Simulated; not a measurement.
# I4GaIr, PBE: a self-consistent calculation at fixed positions

Program: an electronic-structure code (development build), plane waves with its own PAW datasets. The cell is a known structure type with other elements put in, at an estimated volume. It was generated, and needn't be a real material.

## Input

Lengths are in Å, energies in eV and positions fractional. Keys for the starting density, mixing and convergence are left out.

```yaml
crystal:
  lattice:
    - [0.0, 6.092064, 0.0]
    - [6.092064, 0.0, 0.0]
    - [3.046032, 3.046032, -5.71983]
  atoms:
    - { symbol: I, position: [0.63705, 0.62495, 0.24778] }
    - { symbol: I, position: [0.37505, 0.88483, 0.75222] }
    - { symbol: I, position: [0.11517, 0.12727, 0.24778] }
    - { symbol: I, position: [0.87273, 0.36295, 0.75222] }
    - { symbol: Ga, position: [0.75, 0.25, 0.5] }
    - { symbol: Ir, position: [0.5, 0.5, 0.0] }
kpoints:
  mp_grid: { grid: [4, 4, 3], shift: [0.5, 0.5, 0.5] }
magnetization:
  spin_polarized: false
scf:
  occupations: { method: fermi_dirac, width: 0.0811 }
  lower_state_search: "off"
hamiltonian:
  pseudopotentials: { kind: paw }
  xc: pbe
basis:
  ecutwfc: 420
```

## Result

- Free energy: -45768.9564 eV per cell, -7628.1594 eV per atom (its zero depends on the PAW datasets)
- Energy extrapolated to zero smearing: -45768.8468 eV per cell
- Valence electrons: 98
- k-points at the start of the run: 24
- Spin: not polarised

Electrons near each atom are the smooth valence density's integral over a sphere (radii in Å: I 1.40, Ga 1.40, Ir 1.40). The spheres may overlap, only waves up to 11 Å⁻¹ are summed, and the values aren't ionic charges.

| Atom | Electrons |
|---|---|
| I 1 | 15.14 |
| I 2 | 15.14 |
| I 3 | 15.14 |
| I 4 | 15.14 |
| Ga 5 | 12.18 |
| Ir 6 | 15.92 |

Long-wave Fourier components of the smooth valence density, as its integral over the cell times exp(-iG·r), in electrons:

| h k l | d, Å | Re | Im |
|---|---|---|---|
| 0 0 1 | 5.720 | 3.90 | 0.00 |
| 0 1 0 | 5.377 | -13.0 | -12.7 |
| 0 1 1 | 5.377 | -13.0 | 12.7 |
| 1 0 0 | 5.377 | -13.0 | 12.7 |
| 1 0 1 | 5.377 | -13.0 | -12.7 |
| 1 1 1 | 4.308 | 2.43 | 0.00 |
| 1 -1 0 | 4.308 | 2.43 | 0.00 |
| 1 1 0 | 3.441 | 20.9 | -44.8 |
| 1 1 2 | 3.441 | 20.9 | 44.8 |
| 1 -1 1 | 3.441 | 20.9 | -44.8 |
| 1 -1 -1 | 3.441 | 20.9 | 44.8 |
| 0 1 2 | 3.232 | -11.5 | -8.06 |
| 0 1 -1 | 3.232 | -11.5 | 8.06 |
| 1 0 2 | 3.232 | -11.5 | 8.06 |

This state isn't known to be the ground state.
